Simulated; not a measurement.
# Pd4Pb2La4, PBE: a self-consistent calculation at fixed positions

Program: an electronic-structure code (development build), plane waves with its own PAW datasets. The cell is strained, with displaced atoms. It was generated, and needn't be a real material.

## Input

Lengths are in Å, energies in eV and positions fractional. Keys for the starting density, mixing and convergence are left out.

```yaml
crystal:
  lattice:
    - [8.028044, -0.104815, -0.055219]
    - [-0.104815, 8.401278, -0.025035]
    - [-0.027319, -0.012386, 3.904038]
  atoms:
    - { symbol: Pd, position: [0.401506, 0.87968, 0.026242] }
    - { symbol: Pd, position: [0.101987, 0.362919, 0.073003] }
    - { symbol: Pd, position: [0.647156, 0.133083, 0.030724] }
    - { symbol: Pd, position: [0.895732, 0.619296, 0.936151] }
    - { symbol: Pb, position: [0.008721, 0.003874, 0.013504] }
    - { symbol: Pb, position: [0.53003, 0.516076, 0.052534] }
    - { symbol: La, position: [0.175019, 0.649783, 0.483834] }
    - { symbol: La, position: [0.309183, 0.185384, 0.525739] }
    - { symbol: La, position: [0.831452, 0.335069, 0.553777] }
    - { symbol: La, position: [0.698181, 0.818683, 0.500904] }
kpoints:
  mp_grid: { grid: [3, 2, 5], shift: [0.0, 0.0, 0.0] }
magnetization:
  spin_polarized: false
scf:
  occupations: { method: fermi_dirac, width: 0.1218 }
  lower_state_search: "off"
hamiltonian:
  pseudopotentials: { kind: paw }
  xc: pbe
basis:
  ecutwfc: 420
```

## Result

- Free energy: -76712.0458 eV per cell, -7671.2046 eV per atom (its zero depends on the PAW datasets)
- Energy extrapolated to zero smearing: -76711.8705 eV per cell
- Valence electrons: 144
- k-points at the start of the run: 16
- Spin: not polarised

Electrons near each atom are the smooth valence density's integral over a sphere (radii in Å: Pd 1.40, Pb 1.40, La 1.40). The spheres may overlap, only waves up to 11 Å⁻¹ are summed, and the values aren't ionic charges.

| Atom | Electrons |
|---|---|
| Pd 1 | 17.19 |
| Pd 2 | 17.40 |
| Pd 3 | 17.23 |
| Pd 4 | 17.39 |
| Pb 5 | 12.05 |
| Pb 6 | 12.06 |
| La 7 | 8.22 |
| La 8 | 8.19 |
| La 9 | 8.32 |
| La 10 | 8.22 |

Long-wave Fourier components of the smooth valence density, as its integral over the cell times exp(-iG·r), in electrons:

| h k l | d, Å | Re | Im |
|---|---|---|---|
| 0 1 0 | 8.399 | -2.38 | -1.88 |
| 1 0 0 | 8.025 | 5.62 | 5.55 |
| 1 -1 0 | 5.878 | -16.7 | 3.40 |
| 1 1 0 | 5.730 | -17.1 | -5.42 |
| 0 2 0 | 4.199 | 4.64 | -2.77 |
| 2 0 0 | 4.013 | 11.2 | -4.04 |
| 0 0 1 | 3.904 | 48.1 | -7.23 |
| 1 -2 0 | 3.761 | -18.5 | 2.14 |
| 1 2 0 | 3.682 | 18.7 | -0.70 |
| 2 -1 0 | 3.657 | 19.0 | -3.39 |
| 2 1 0 | 3.585 | -26.4 | 7.42 |
| 0 1 -1 | 3.549 | 8.80 | 0.65 |
| 0 1 1 | 3.531 | -2.06 | -2.08 |
| 1 0 -1 | 3.530 | 6.61 | -0.72 |

This state isn't known to be the ground state.
